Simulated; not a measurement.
# Sb2Na2TiO, PBE +U: a self-consistent calculation at fixed positions

Program: an electronic-structure code (development build), plane waves with its own PAW datasets. The cell is a crystal's, with a point defect. It was generated, and needn't be a real material.

## Input

Lengths are in Å, energies in eV and positions fractional. Keys for the starting density, mixing and convergence are left out.

```yaml
crystal:
  lattice:
    - [-0.0638, 4.158589, -0.012092]
    - [4.204096, -0.0638, 0.087477]
    - [1.895746, 2.071502, -8.216397]
  atoms:
    - { symbol: Sb, position: [0.079057, 0.111591, 0.744096] }
    - { symbol: Sb, position: [0.855484, 0.833591, 0.221196] }
    - { symbol: Na, position: [0.349964, 0.313042, 0.352849] }
    - { symbol: Na, position: [0.712673, 0.692018, 0.646215] }
    - { symbol: Ti, position: [0.025186, 0.501728, 0.003693] }
    - { symbol: O, position: [0.501718, 0.553758, 0.015269] }
kpoints:
  mp_grid: { grid: [5, 5, 3], shift: [0.0, 0.0, 0.0] }
magnetization:
  spin_polarized: true
scf:
  occupations: { method: fermi_dirac }
hamiltonian:
  pseudopotentials: { kind: paw }
  xc: pbe
  hubbard:
    projectors: all-electron-ortho-atomic
    sites: [{ species: Ti, l: d, u_eff: 6.0 }]
basis:
  ecutwfc: 420
```

## Result

- Free energy: -19005.4082 eV per cell, -3167.5680 eV per atom (its zero depends on the PAW datasets)
- Energy extrapolated to zero smearing: -19005.3500 eV per cell
- Valence electrons: 66
- k-points at the start of the run: 38
- Spin: collinear
- Total spin moment of the cell: about 0.9 μB

Electrons near each atom are the smooth valence density's integral over a sphere (radii in Å: Sb 1.40, Na 1.40, Ti 1.40, O 0.95). The spheres may overlap, only waves up to 11 Å⁻¹ are summed, and the values aren't ionic charges. The spin moments are the program's own, from other spheres that don't overlap.

| Atom | Electrons | Spin moment, μB |
|---|---|---|
| Sb 1 | 13.09 | -0.04 |
| Sb 2 | 13.14 | -0.04 |
| Na 3 | 8.31 | -0.01 |
| Na 4 | 8.36 | -0.01 |
| Ti 5 | 10.81 | 0.78 |
| O 6 | 5.57 | -0.07 |

Eigenvalues of the Hubbard occupation matrices (spin up; spin down):

- Ti 5 3d: 0.09 0.09 0.26 0.39 0.97; 0.04 0.07 0.07 0.17 0.25

Long-wave Fourier components of the smooth valence density, as its integral over the cell times exp(-iG·r), in electrons:

| h k l | d, Å | Re | Im |
|---|---|---|---|
| 0 0 1 | 8.249 | 8.55 | -0.62 |
| 0 0 2 | 4.124 | -11.4 | -6.19 |
| 0 1 0 | 4.111 | -5.23 | 4.33 |
| 1 0 1 | 4.036 | 11.1 | 5.04 |
| 0 1 1 | 4.030 | -3.98 | 7.53 |
| 1 0 0 | 4.026 | 13.7 | 3.28 |
| 0 1 -1 | 3.407 | -13.1 | -0.11 |
| 1 0 2 | 3.324 | 4.61 | -8.58 |
| 1 0 -1 | 3.308 | 4.82 | -5.24 |
| 0 1 2 | 3.272 | -7.23 | -1.06 |
| 1 -1 0 | 3.000 | 27.6 | 0.67 |
| 1 1 1 | 2.911 | 25.0 | 4.85 |
| 1 -1 1 | 2.850 | -12.5 | 3.36 |
| 1 -1 -1 | 2.790 | -5.96 | 3.55 |

This state isn't known to be the ground state.
